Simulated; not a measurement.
# Sb6V2B2, PBEsol with spin-orbit coupling: a self-consistent calculation at fixed positions

Program: an electronic-structure code (development build), plane waves with its own PAW datasets. The cell is a known structure type with other elements put in, at an estimated volume. It was generated, and needn't be a real material.

## Input

Lengths are in Å, energies in eV and positions fractional. Keys for the starting density, mixing and convergence are left out.

```yaml
crystal:
  lattice:
    - [3.118874, 5.402042, 0.0]
    - [-3.118874, 5.402042, 0.0]
    - [-3.118874, 1.800676, 6.529262]
  atoms:
    - { symbol: Sb, position: [0.9497, 0.5, 0.75] }
    - { symbol: Sb, position: [0.5503, 0.1997, 0.75] }
    - { symbol: Sb, position: [0.25, 0.8003, 0.75] }
    - { symbol: Sb, position: [0.0503, 0.5, 0.25] }
    - { symbol: Sb, position: [0.4497, 0.8003, 0.25] }
    - { symbol: Sb, position: [0.75, 0.1997, 0.25] }
    - { symbol: V, position: [0.0, 0.0, 0.0] }
    - { symbol: V, position: [0.5, 0.0, 0.5] }
    - { symbol: B, position: [0.25, 0.5, 0.75] }
    - { symbol: B, position: [0.75, 0.5, 0.25] }
kpoints:
  mp_grid: { grid: [4, 4, 3], shift: [0.0, 0.0, 0.0] }
magnetization:
  noncollinear: true
  spin_orbit: true
scf:
  occupations: { method: fermi_dirac }
hamiltonian:
  pseudopotentials: { kind: paw_fr }
  xc: pbesol
basis:
  ecutwfc: 420
```

## Result

- Free energy: -44527.1656 eV per cell, -4452.7166 eV per atom (its zero depends on the PAW datasets)
- Energy extrapolated to zero smearing: -44526.9510 eV per cell
- Valence electrons: 122
- k-points at the start of the run: 17
- Spin: spinor wavefunctions, with every site's spin moment under 0.01 μB

Electrons near each atom are the smooth valence density's integral over a sphere (radii in Å: Sb 1.40, V 1.40, B 1.15). The spheres may overlap, only waves up to 11 Å⁻¹ are summed, and the values aren't ionic charges.

| Atom | Electrons |
|---|---|
| Sb 1 | 13.46 |
| Sb 2 | 13.46 |
| Sb 3 | 13.46 |
| Sb 4 | 13.46 |
| Sb 5 | 13.46 |
| Sb 6 | 13.46 |
| V 7 | 12.10 |
| V 8 | 12.10 |
| B 9 | 3.82 |
| B 10 | 3.82 |

Long-wave Fourier components of the smooth valence density, as its integral over the cell times exp(-iG·r), in electrons:

| h k l | d, Å | Re | Im |
|---|---|---|---|
| 0 1 0 | 4.730 | 7.89 | 0.00 |
| 1 0 -1 | 4.730 | 7.90 | 0.00 |
| 1 1 1 | 4.730 | 7.90 | 0.00 |
| 0 1 2 | 3.628 | 30.2 | 0.00 |
| 1 0 1 | 3.628 | 30.2 | 0.00 |
| 1 1 -1 | 3.628 | 30.2 | 0.00 |
| 0 0 2 | 3.265 | -42.8 | 0.00 |
| 1 2 1 | 3.119 | -5.79 | 0.00 |
| 1 -1 -1 | 3.119 | -5.79 | 0.00 |
| 2 1 0 | 3.119 | -5.79 | 0.00 |
| 1 -1 0 | 2.814 | -41.9 | 0.00 |
| 1 -1 -2 | 2.814 | 41.9 | 0.00 |
| 2 1 1 | 2.814 | 41.9 | 0.00 |
| 1 2 0 | 2.814 | 41.9 | 0.00 |

A later search on this cell and these settings reached a state 44 meV per atom lower, so the state above isn't the ground state.
